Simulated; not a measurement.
# Ba2Ti2O6, PBE +U: a self-consistent calculation at fixed positions

Program: an electronic-structure code (development build), plane waves with its own PAW datasets. The cell matches entry 1559964 of the Crystallography Open Database, at 0.984 times its volume per atom.

## Input

Lengths are in Å, energies in eV and positions fractional. Keys for the starting density, mixing and convergence are left out.

```yaml
crystal:
  lattice:
    - [3.96881661, 0.0, 0.0]
    - [0.0, 7.93763323, 0.0]
    - [0.0, 0.0, 4.00118991]
  atoms:
    - { symbol: Ba, position: [0.0, 0.0, 0.0] }
    - { symbol: Ba, position: [0.0, 0.5, 0.0] }
    - { symbol: Ti, position: [0.5, 0.25, 0.522] }
    - { symbol: Ti, position: [0.5, 0.75, 0.522] }
    - { symbol: O, position: [0.5, 0.25, 0.979] }
    - { symbol: O, position: [0.5, 0.75, 0.979] }
    - { symbol: O, position: [0.5, 0.0, 0.488] }
    - { symbol: O, position: [0.5, 0.5, 0.488] }
    - { symbol: O, position: [0.0, 0.25, 0.488] }
    - { symbol: O, position: [0.0, 0.75, 0.488] }
kpoints:
  mp_grid: { grid: [5, 3, 5], shift: [0.5, 0.0, 0.0] }
magnetization:
  spin_polarized: false
scf:
  occupations: { method: fermi_dirac }
hamiltonian:
  pseudopotentials: { kind: paw }
  xc: pbe
  hubbard:
    projectors: all-electron-ortho-atomic
    sites: [{ species: Ti, l: d, u: 6.63, j: 0.88 }]
basis:
  ecutwfc: 420
```

## Result

- Free energy: -20309.1368 eV per cell, -2030.9137 eV per atom (its zero depends on the PAW datasets)
- Energy extrapolated to zero smearing: -20309.1368 eV per cell
- Valence electrons: 80
- k-points at the start of the run: 18
- Spin: not polarised

Electrons near each atom are the smooth valence density's integral over a sphere (radii in Å: Ba 1.40, Ti 1.40, O 0.95). The spheres may overlap, only waves up to 11 Å⁻¹ are summed, and the values aren't ionic charges.

| Atom | Electrons |
|---|---|
| Ba 1 | 7.47 |
| Ba 2 | 7.47 |
| Ti 3 | 11.79 |
| Ti 4 | 11.79 |
| O 5 | 5.77 |
| O 6 | 5.77 |
| O 7 | 5.75 |
| O 8 | 5.75 |
| O 9 | 5.75 |
| O 10 | 5.75 |

Eigenvalues of the Hubbard occupation matrices (for one spin):

- Ti 3 3d: 0.16 0.17 0.17 0.29 0.29
- Ti 4 3d: 0.16 0.17 0.17 0.29 0.29

Long-wave Fourier components of the smooth valence density, as its integral over the cell times exp(-iG·r), in electrons:

| h k l | d, Å | Re | Im |
|---|---|---|---|
| 0 0 1 | 4.001 | -16.8 | 2.21 |
| 0 2 0 | 3.969 | -16.8 | 0.00 |
| 1 0 0 | 3.969 | -16.8 | 0.00 |
| 0 2 1 | 2.818 | 10.8 | -3.07 |
| 0 2 -1 | 2.818 | 10.8 | 3.07 |
| 1 0 1 | 2.818 | 10.8 | -3.07 |
| 1 0 -1 | 2.818 | 10.8 | 3.07 |
| 1 2 0 | 2.806 | 10.7 | 0.00 |
| 1 -2 0 | 2.806 | 10.7 | 0.00 |
| 1 2 1 | 2.298 | 14.2 | 3.65 |
| 1 2 -1 | 2.298 | 14.2 | -3.65 |
| 1 -2 1 | 2.298 | 14.2 | 3.65 |
| 1 -2 -1 | 2.298 | 14.2 | -3.65 |
| 0 0 2 | 2.001 | 29.0 | 0.92 |

This state isn't known to be the ground state.
